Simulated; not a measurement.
# Si2Ru2Sm2, r2SCAN: a self-consistent calculation at fixed positions

Program: an electronic-structure code (development build), plane waves with its own PAW datasets. The cell is strained, with displaced atoms. It was generated, and needn't be a real material.

## Input

Lengths are in Å, energies in eV and positions fractional. Keys for the starting density, mixing and convergence are left out.

```yaml
crystal:
  lattice:
    - [4.209145, 0.002768, -0.004708]
    - [0.002768, 4.206026, 0.001584]
    - [-0.007526, 0.002531, 6.720106]
  atoms:
    - { symbol: Si, position: [0.251792, 0.245763, 0.198638] }
    - { symbol: Si, position: [0.7549, 0.754885, 0.823504] }
    - { symbol: Ru, position: [0.743148, 0.237466, 0.999237] }
    - { symbol: Ru, position: [0.245694, 0.750724, 0.014304] }
    - { symbol: Sm, position: [0.304298, 0.23871, 0.671855] }
    - { symbol: Sm, position: [0.751457, 0.763685, 0.327221] }
kpoints:
  mp_grid: { grid: [4, 4, 3], shift: [0.5, 0.0, 0.5] }
magnetization:
  spin_polarized: false
scf:
  occupations: { method: fermi_dirac }
  lower_state_search: standard
hamiltonian:
  pseudopotentials: { kind: paw }
  xc: r2scan
basis:
  ecutwfc: 500
```

## Result

- Free energy: -29570.4193 eV per cell, -4928.4032 eV per atom (its zero depends on the PAW datasets)
- Energy extrapolated to zero smearing: -29570.2275 eV per cell
- Valence electrons: 72
- k-points at the start of the run: 24
- Spin: not polarised

Electrons near each atom are the smooth valence density's integral over a sphere (radii in Å: Si 1.40, Ru 1.40, Sm 1.40). The spheres may overlap, only waves up to 11 Å⁻¹ are summed, and the values aren't ionic charges.

| Atom | Electrons |
|---|---|
| Si 1 | 3.72 |
| Si 2 | 3.78 |
| Ru 3 | 15.44 |
| Ru 4 | 15.42 |
| Sm 5 | 13.75 |
| Sm 6 | 13.77 |

Long-wave Fourier components of the smooth valence density, as its integral over the cell times exp(-iG·r), in electrons:

| h k l | d, Å | Re | Im |
|---|---|---|---|
| 0 0 1 | 6.720 | 18.3 | -1.44 |
| 1 0 0 | 4.209 | -3.85 | 0.64 |
| 0 1 0 | 4.206 | 2.95 | 0.03 |
| 1 0 -1 | 3.571 | -11.8 | 3.09 |
| 0 1 1 | 3.567 | 16.0 | 0.13 |
| 0 1 -1 | 3.564 | -15.5 | 0.40 |
| 1 0 1 | 3.564 | 14.5 | -3.01 |
| 0 0 2 | 3.360 | 8.08 | -1.54 |
| 1 1 0 | 2.977 | 0.14 | 4.56 |
| 1 -1 0 | 2.973 | -0.61 | -2.77 |
| 1 1 -1 | 2.723 | 25.4 | 0.47 |
| 1 -1 -1 | 2.721 | -27.3 | 1.08 |
| 1 1 1 | 2.721 | 22.9 | -0.47 |
| 1 -1 1 | 2.717 | -20.8 | 1.33 |

This state isn't known to be the ground state.
